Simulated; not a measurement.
# Ag8O8Rb7, LDA: a self-consistent calculation at fixed positions

Program: an electronic-structure code (development build), plane waves with its own PAW datasets. The cell is a crystal's, with a point defect. It was generated, and needn't be a real material. It carries a charge of -1 e.

## Input

Lengths are in Å, energies in eV and positions fractional. Keys for the starting density, mixing and convergence are left out.

```yaml
crystal:
  lattice:
    - [-5.181143, 5.011076, 8.610038]
    - [4.990325, -5.046241, 2.778277]
    - [5.259776, 5.220283, -2.946968]
  atoms:
    - { symbol: Ag, position: [0.071425, 0.067016, 0.290733] }
    - { symbol: Ag, position: [0.577735, 0.574935, 0.284641] }
    - { symbol: Ag, position: [0.067851, 0.779717, 0.997687] }
    - { symbol: Ag, position: [0.577266, 0.288934, 0.007195] }
    - { symbol: Ag, position: [0.42899, 0.433149, 0.706358] }
    - { symbol: Ag, position: [0.93717, 0.937119, 0.720213] }
    - { symbol: Ag, position: [0.425966, 0.714605, 0.004531] }
    - { symbol: Ag, position: [0.925007, 0.21752, 0.99974] }
    - { symbol: O, position: [0.006918, 0.298591, 0.297335] }
    - { symbol: O, position: [0.50079, 0.792331, 0.29201] }
    - { symbol: O, position: [0.147002, 0.853624, 0.29198] }
    - { symbol: O, position: [0.631969, 0.347558, 0.284154] }
    - { symbol: O, position: [0.001357, 0.711956, 0.704412] }
    - { symbol: O, position: [0.495823, 0.209292, 0.713199] }
    - { symbol: O, position: [0.352329, 0.64936, 0.711679] }
    - { symbol: O, position: [0.858958, 0.140171, 0.709584] }
    - { symbol: Rb, position: [0.086962, 0.404153, 0.68489] }
    - { symbol: Rb, position: [0.60117, 0.913032, 0.686591] }
    - { symbol: Rb, position: [0.751888, 0.062082, 0.316696] }
    - { symbol: Rb, position: [0.407281, 0.092326, 0.314645] }
    - { symbol: Rb, position: [0.910646, 0.59548, 0.311849] }
    - { symbol: Rb, position: [0.249863, 0.932656, 0.685637] }
    - { symbol: Rb, position: [0.74656, 0.440695, 0.682355] }
kpoints:
  mp_grid: { grid: [2, 3, 3], shift: [0.0, 0.0, 0.0] }
magnetization:
  spin_polarized: false
scf:
  occupations: { method: fermi_dirac, width: 0.0195 }
  lower_state_search: "off"
hamiltonian:
  pseudopotentials: { kind: paw }
  xc: lda
total_charge: -1
basis:
  ecutwfc: 420
```

## Result

- Free energy: -86290.6223 eV per cell, -3751.7662 eV per atom (its zero depends on the PAW datasets)
- Energy extrapolated to zero smearing: -86290.6223 eV per cell
- Valence electrons: 264
- k-points at the start of the run: 10
- Spin: not polarised

Electrons near each atom are the smooth valence density's integral over a sphere (radii in Å: Ag 1.40, O 0.95, Rb 1.40). The spheres may overlap, only waves up to 11 Å⁻¹ are summed, and the values aren't ionic charges.

| Atom | Electrons |
|---|---|
| Ag 1 | 18.15 |
| Ag 2 | 18.22 |
| Ag 3 | 18.04 |
| Ag 4 | 18.13 |
| Ag 5 | 18.15 |
| Ag 6 | 18.25 |
| Ag 7 | 18.08 |
| Ag 8 | 18.04 |
| O 9 | 5.48 |
| O 10 | 5.51 |
| O 11 | 5.50 |
| O 12 | 5.57 |
| O 13 | 5.53 |
| O 14 | 5.52 |
| O 15 | 5.49 |
| O 16 | 5.56 |
| Rb 17 | 7.48 |
| Rb 18 | 7.48 |
| Rb 19 | 7.48 |
| Rb 20 | 7.48 |
| Rb 21 | 7.48 |
| Rb 22 | 7.48 |
| Rb 23 | 7.47 |

Long-wave Fourier components of the smooth valence density, as the integral over the cell of the density times exp(-iG·r), in electrons:

| h k l | d, Å | Re | Im |
|---|---|---|---|
| 1 0 0 | 9.929 | 1.31 | 8.42 |
| 0 0 1 | 7.368 | 20.8 | 5.91 |
| 1 0 -1 | 7.313 | -7.53 | -3.34 |
| 1 -1 0 | 7.123 | 20.7 | -7.36 |
| 0 1 0 | 6.988 | 6.63 | -1.95 |
| 0 1 -1 | 5.870 | -1.39 | 6.51 |
| 1 -1 1 | 5.122 | -28.0 | 0.19 |
| 1 -1 -1 | 5.121 | -14.4 | 3.80 |
| 1 0 1 | 5.101 | 7.01 | 1.70 |
| 2 -1 0 | 5.049 | -5.73 | -1.72 |
| 2 0 -1 | 5.046 | 77.2 | 6.40 |
| 1 1 -1 | 4.987 | 85.8 | -1.63 |
| 2 0 0 | 4.964 | 87.9 | -2.16 |
| 1 1 0 | 4.907 | 79.6 | -6.17 |

This state isn't known to be the ground state.
